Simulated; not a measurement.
# Tb4H4Ga4, r2SCAN: a self-consistent calculation at fixed positions

Program: an electronic-structure code (development build), plane waves with its own PAW datasets. The cell is disordered. It was generated, and needn't be a real material.

## Input

Lengths are in Å, energies in eV and positions fractional. Keys for the starting density, mixing and convergence are left out.

```yaml
crystal:
  lattice:
    - [4.860275, -0.62276, 0.461993]
    - [-0.715317, 6.503384, -0.401579]
    - [0.15807, 0.095002, 6.604504]
  atoms:
    - { symbol: Tb, position: [0.920067, 0.729891, 0.050819] }
    - { symbol: Tb, position: [0.058688, 0.24778, 0.023395] }
    - { symbol: Tb, position: [0.933556, 0.473191, 0.465846] }
    - { symbol: Tb, position: [0.470078, 0.717541, 0.710764] }
    - { symbol: H, position: [0.343493, 0.669738, 0.293407] }
    - { symbol: H, position: [0.559449, 0.626228, 0.369562] }
    - { symbol: H, position: [0.586329, 0.388131, 0.127817] }
    - { symbol: H, position: [0.532408, 0.94795, 0.301948] }
    - { symbol: Ga, position: [0.382705, 0.245907, 0.360682] }
    - { symbol: Ga, position: [0.951994, 0.059917, 0.617859] }
    - { symbol: Ga, position: [0.483465, 0.019693, 0.039958] }
    - { symbol: Ga, position: [0.617283, 0.349713, 0.842191] }
kpoints:
  mp_grid: { grid: [4, 3, 3], shift: [0.5, 0.5, 0.5] }
magnetization:
  spin_polarized: false
scf:
  occupations: { method: fermi_dirac }
  lower_state_search: standard
hamiltonian:
  pseudopotentials: { kind: paw }
  xc: r2scan
basis:
  ecutwfc: 500
```

## Result

- Free energy: -55028.4248 eV per cell, -4585.7021 eV per atom (its zero depends on the PAW datasets)
- Energy extrapolated to zero smearing: -55028.1340 eV per cell
- Valence electrons: 132
- k-points at the start of the run: 18
- Spin: not polarised

Electrons near each atom are the smooth valence density's integral over a sphere (radii in Å: Tb 1.40, H 0.66, Ga 1.40). The spheres may overlap, only waves up to 11 Å⁻¹ are summed, and the values aren't ionic charges.

| Atom | Electrons |
|---|---|
| Tb 1 | 16.88 |
| Tb 2 | 16.98 |
| Tb 3 | 16.93 |
| Tb 4 | 16.89 |
| H 5 | 0.58 |
| H 6 | 0.62 |
| H 7 | 0.64 |
| H 8 | 0.56 |
| Ga 9 | 12.14 |
| Ga 10 | 11.94 |
| Ga 11 | 12.39 |
| Ga 12 | 12.35 |

Long-wave Fourier components of the smooth valence density, as its integral over the cell times exp(-iG·r), in electrons:

| h k l | d, Å | Re | Im |
|---|---|---|---|
| 0 0 1 | 6.561 | 13.1 | 7.82 |
| 0 1 0 | 6.363 | -6.40 | -12.7 |
| 1 0 0 | 4.752 | 6.63 | 7.49 |
| 0 1 -1 | 4.621 | 22.5 | 1.07 |
| 0 1 1 | 4.517 | 2.96 | 0.79 |
| 1 -1 0 | 4.326 | 0.62 | -2.91 |
| 1 0 1 | 4.060 | -9.59 | -9.23 |
| 1 -1 1 | 3.815 | -15.5 | -5.34 |
| 1 0 -1 | 3.667 | 7.28 | 11.6 |
| 1 1 0 | 3.439 | -13.9 | -12.8 |
| 1 -1 -1 | 3.438 | 18.0 | -10.4 |
| 0 0 2 | 3.280 | 24.6 | -6.58 |
| 0 2 0 | 3.182 | -19.5 | -4.52 |
| 1 1 1 | 3.131 | 5.58 | 35.0 |

This state isn't known to be the ground state.
